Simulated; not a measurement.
# CsMn2P2S4Sn4, a composed functional: a self-consistent calculation at fixed positions

Program: an electronic-structure code (development build), plane waves with its own PAW datasets. The cell is a stack of two films. It was generated, and needn't be a real material.

## Input

Lengths are in Å, energies in eV and positions fractional. Keys for the starting density, mixing and convergence are left out.

```yaml
crystal:
  lattice:
    - [4.100322, 0.161059, -0.088419]
    - [0.165897, 4.282263, -0.023713]
    - [-0.415563, -0.108198, 19.59574]
  atoms:
    - { symbol: Cs, position: [0.197394, 0.931761, 0.307601] }
    - { symbol: Mn, position: [0.630859, 0.920924, 0.125767] }
    - { symbol: Mn, position: [0.140736, 0.38989, 0.113242] }
    - { symbol: P, position: [0.152703, 0.931672, 0.05027] }
    - { symbol: P, position: [0.681146, 0.440773, 0.190902] }
    - { symbol: S, position: [0.11368, 0.776237, 0.611592] }
    - { symbol: S, position: [0.641657, 0.263409, 0.474455] }
    - { symbol: S, position: [0.13754, 0.180806, 0.901102] }
    - { symbol: S, position: [0.653836, 0.765569, 0.773004] }
    - { symbol: Sn, position: [0.212409, 0.334448, 0.770506] }
    - { symbol: Sn, position: [0.627291, 0.924103, 0.909282] }
    - { symbol: Sn, position: [0.226745, 0.590366, 0.476846] }
    - { symbol: Sn, position: [0.622989, 0.077561, 0.605913] }
kpoints:
  mp_grid: { grid: [5, 4, 1], shift: [0.5, 0.0, 0.5] }
magnetization:
  spin_polarized: false
scf:
  occupations: { method: methfessel_paxton, width: 0.0289 }
  lower_state_search: "off"
hamiltonian:
  pseudopotentials: { kind: paw }
  xc:
    exchange: { pbe: { weight: 1.0, kappa: 0.645, mu: 0.2248 } }
    correlation: lyp
basis:
  ecutwfc: 420
```

## Result

- Free energy: -42669.3459 eV per cell, -3282.2574 eV per atom (its zero depends on the PAW datasets)
- Energy extrapolated to zero smearing: -42669.3454 eV per cell
- Valence electrons: 129
- k-points at the start of the run: 11
- Spin: not polarised

Electrons near each atom are the smooth valence density's integral over a sphere (radii in Å: Cs 1.40, Mn 1.40, P 1.39, S 1.32, Sn 1.40). The spheres may overlap, only waves up to 11 Å⁻¹ are summed, and the values aren't ionic charges.

| Atom | Electrons |
|---|---|
| Cs 1 | 6.68 |
| Mn 2 | 14.32 |
| Mn 3 | 14.32 |
| P 4 | 4.43 |
| P 5 | 4.44 |
| S 6 | 5.43 |
| S 7 | 5.56 |
| S 8 | 5.56 |
| S 9 | 5.27 |
| Sn 10 | 12.08 |
| Sn 11 | 12.39 |
| Sn 12 | 12.46 |
| Sn 13 | 12.30 |

Long-wave Fourier components of the smooth valence density, as its integral over the cell times exp(-iG·r), in electrons:

| h k l | d, Å | Re | Im |
|---|---|---|---|
| 0 0 1 | 19.582 | 9.32 | 5.25 |
| 0 0 2 | 9.791 | 7.47 | -19.9 |
| 0 0 3 | 6.527 | -30.2 | -10.5 |
| 0 0 4 | 4.895 | -21.6 | -3.26 |
| 0 1 0 | 4.272 | 12.5 | -2.78 |
| 0 1 -1 | 4.182 | 4.75 | -6.48 |
| 0 1 1 | 4.167 | 15.2 | 2.52 |
| 1 0 0 | 4.088 | -8.11 | -9.49 |
| 1 0 -1 | 4.036 | 2.62 | 10.1 |
| 1 0 1 | 3.969 | -0.46 | 1.18 |
| 0 1 -2 | 3.928 | 6.19 | 7.28 |
| 0 0 5 | 3.916 | -22.3 | 13.6 |
| 0 1 2 | 3.904 | -2.35 | 4.01 |
| 1 0 -2 | 3.830 | -8.66 | -0.27 |

This state isn't known to be the ground state.
